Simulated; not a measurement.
# InKRb2F6, a composed functional: a self-consistent calculation at fixed positions

Program: an electronic-structure code (development build), plane waves with its own PAW datasets. The cell is a known structure type with other elements put in, at an estimated volume, with no exact symmetry. It was generated, and needn't be a real material.

## Input

Lengths are in Å, energies in eV and positions fractional. Keys for the starting density, mixing and convergence are left out.

```yaml
crystal:
  lattice:
    - [-0.06565636, 4.45799983, 4.3119635]
    - [4.47430066, 0.00588666, 4.24042148]
    - [4.54342608, 4.45558324, -0.06323876]
  atoms:
    - { symbol: In, position: [0.029067, 0.01758, 0.982401] }
    - { symbol: K, position: [0.492243, 0.478841, 0.506684] }
    - { symbol: Rb, position: [0.31461, 0.231955, 0.217944] }
    - { symbol: Rb, position: [0.757137, 0.71804, 0.767985] }
    - { symbol: F, position: [0.234829, 0.188964, 0.808779] }
    - { symbol: F, position: [0.781826, 0.739809, 0.227424] }
    - { symbol: F, position: [0.804994, 0.17835, 0.252965] }
    - { symbol: F, position: [0.252662, 0.808508, 0.734737] }
    - { symbol: F, position: [0.162431, 0.821593, 0.238946] }
    - { symbol: F, position: [0.76232, 0.229558, 0.789869] }
kpoints:
  mp_grid: { grid: [4, 4, 4], shift: [0.0, 0.5, 0.0] }
magnetization:
  spin_polarized: false
scf:
  occupations: { method: fermi_dirac }
  lower_state_search: "off"
hamiltonian:
  pseudopotentials: { kind: paw }
  xc:
    exchange: { pbe: { weight: 1.0, kappa: 0.779, mu: 0.1478 } }
    correlation: pbe
basis:
  ecutwfc: 420
```

## Result

- Free energy: -18320.1676 eV per cell, -1832.0168 eV per atom (its zero depends on the PAW datasets)
- Energy extrapolated to zero smearing: -18320.1676 eV per cell
- Valence electrons: 82
- k-points at the start of the run: 32
- Spin: not polarised

Electrons near each atom are the smooth valence density's integral over a sphere (radii in Å: In 1.40, K 1.40, Rb 1.40, F 0.96). The spheres may overlap, only waves up to 11 Å⁻¹ are summed, and the values aren't ionic charges.

| Atom | Electrons |
|---|---|
| In 1 | 13.41 |
| K 2 | 7.97 |
| Rb 3 | 7.45 |
| Rb 4 | 7.45 |
| F 5 | 6.99 |
| F 6 | 6.68 |
| F 7 | 6.74 |
| F 8 | 6.71 |
| F 9 | 6.84 |
| F 10 | 6.72 |

Long-wave Fourier components of the smooth valence density, as its integral over the cell times exp(-iG·r), in electrons:

| h k l | d, Å | Re | Im |
|---|---|---|---|
| 1 0 0 | 5.171 | 8.71 | -1.08 |
| 0 0 1 | 5.167 | 9.78 | 0.82 |
| 1 1 1 | 5.069 | 9.42 | -2.95 |
| 0 1 0 | 5.060 | 13.5 | -1.98 |
| 0 1 1 | 4.540 | 17.5 | -4.55 |
| 1 0 1 | 4.454 | 18.1 | -4.00 |
| 1 1 0 | 4.306 | 17.0 | -3.57 |
| 1 1 2 | 3.181 | 11.3 | 1.39 |
| 1 -1 0 | 3.178 | 14.3 | -8.98 |
| 1 0 -1 | 3.173 | 10.1 | 1.47 |
| 2 1 1 | 3.099 | 10.6 | -9.18 |
| 0 1 -1 | 3.093 | 11.3 | -2.51 |
| 1 2 1 | 3.078 | 12.0 | -4.11 |
| 0 1 2 | 2.743 | 1.28 | -0.41 |

This state isn't known to be the ground state.
